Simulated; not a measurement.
# CdIn2Te4, r2SCANh: a self-consistent calculation at fixed positions

Program: an electronic-structure code (development build), plane waves with its own PAW datasets. The cell is strained, with displaced atoms. It was generated, and needn't be a real material.

## Input

Lengths are in Å, energies in eV and positions fractional. Keys for the starting density, mixing and convergence are left out.

```yaml
crystal:
  lattice:
    - [-0.072962, 6.348223, 0.00098]
    - [6.25791, -0.072962, -0.102487]
    - [3.194887, 3.136651, -6.451186]
  atoms:
    - { symbol: Cd, position: [0.999174, 0.033472, 0.990812] }
    - { symbol: In, position: [0.523374, 0.514754, 0.002228] }
    - { symbol: In, position: [0.767193, 0.244794, 0.529679] }
    - { symbol: Te, position: [0.33362, 0.41741, 0.726793] }
    - { symbol: Te, position: [0.613384, 0.133068, 0.236672] }
    - { symbol: Te, position: [0.868652, 0.864866, 0.750512] }
    - { symbol: Te, position: [0.10035, 0.632631, 0.25393] }
kpoints:
  mp_grid: { grid: [2, 2, 2], shift: [0, 0, 0] }
magnetization:
  spin_polarized: false
scf:
  occupations: { method: cold, width: 0.0824 }
hamiltonian:
  pseudopotentials: { kind: paw }
  xc: r2scanh
basis:
  ecutwfc: 500
```

## Result

The hybrid ran on the mesh above. Its free energy and density were then corrected to a 3×3×3 mesh, by adding the change that an r2SCAN run showed between the two meshes.

- Free energy: -47472.9011 eV per cell, -6781.8430 eV per atom (its zero depends on the PAW datasets)
- Valence electrons: 110
- k-points at the start of the run: 8
- Spin: not polarised

Electrons near each atom are the smooth valence density's integral over a sphere (radii in Å: Cd 1.40, In 1.40, Te 1.40). The spheres may overlap, only waves up to 11 Å⁻¹ are summed, and the values aren't ionic charges.

| Atom | Electrons |
|---|---|
| Cd 1 | 18.83 |
| In 2 | 11.53 |
| In 3 | 11.46 |
| Te 4 | 14.11 |
| Te 5 | 14.20 |
| Te 6 | 14.31 |
| Te 7 | 14.19 |

Long-wave Fourier components of the smooth valence density, as its integral over the cell times exp(-iG·r), in electrons:

| h k l | d, Å | Re | Im |
|---|---|---|---|
| 0 0 1 | 6.398 | 17.0 | 2.77 |
| 0 1 1 | 5.692 | 7.54 | 6.30 |
| 1 0 1 | 5.686 | 6.21 | -3.04 |
| 1 0 0 | 5.685 | 11.1 | 11.4 |
| 0 1 0 | 5.548 | 3.96 | -9.91 |
| 1 -1 0 | 4.507 | 14.7 | 6.20 |
| 1 1 1 | 4.404 | 16.1 | -2.94 |
| 1 -1 -1 | 3.725 | 39.5 | -40.9 |
| 1 1 2 | 3.667 | 38.2 | -50.6 |
| 1 -1 1 | 3.645 | 20.7 | 41.9 |
| 1 1 0 | 3.589 | 29.1 | 37.5 |
| 0 1 2 | 3.578 | 2.02 | -10.3 |
| 1 0 2 | 3.541 | 6.38 | 14.5 |
| 1 0 -1 | 3.540 | 4.99 | -7.25 |

This state isn't known to be the ground state.
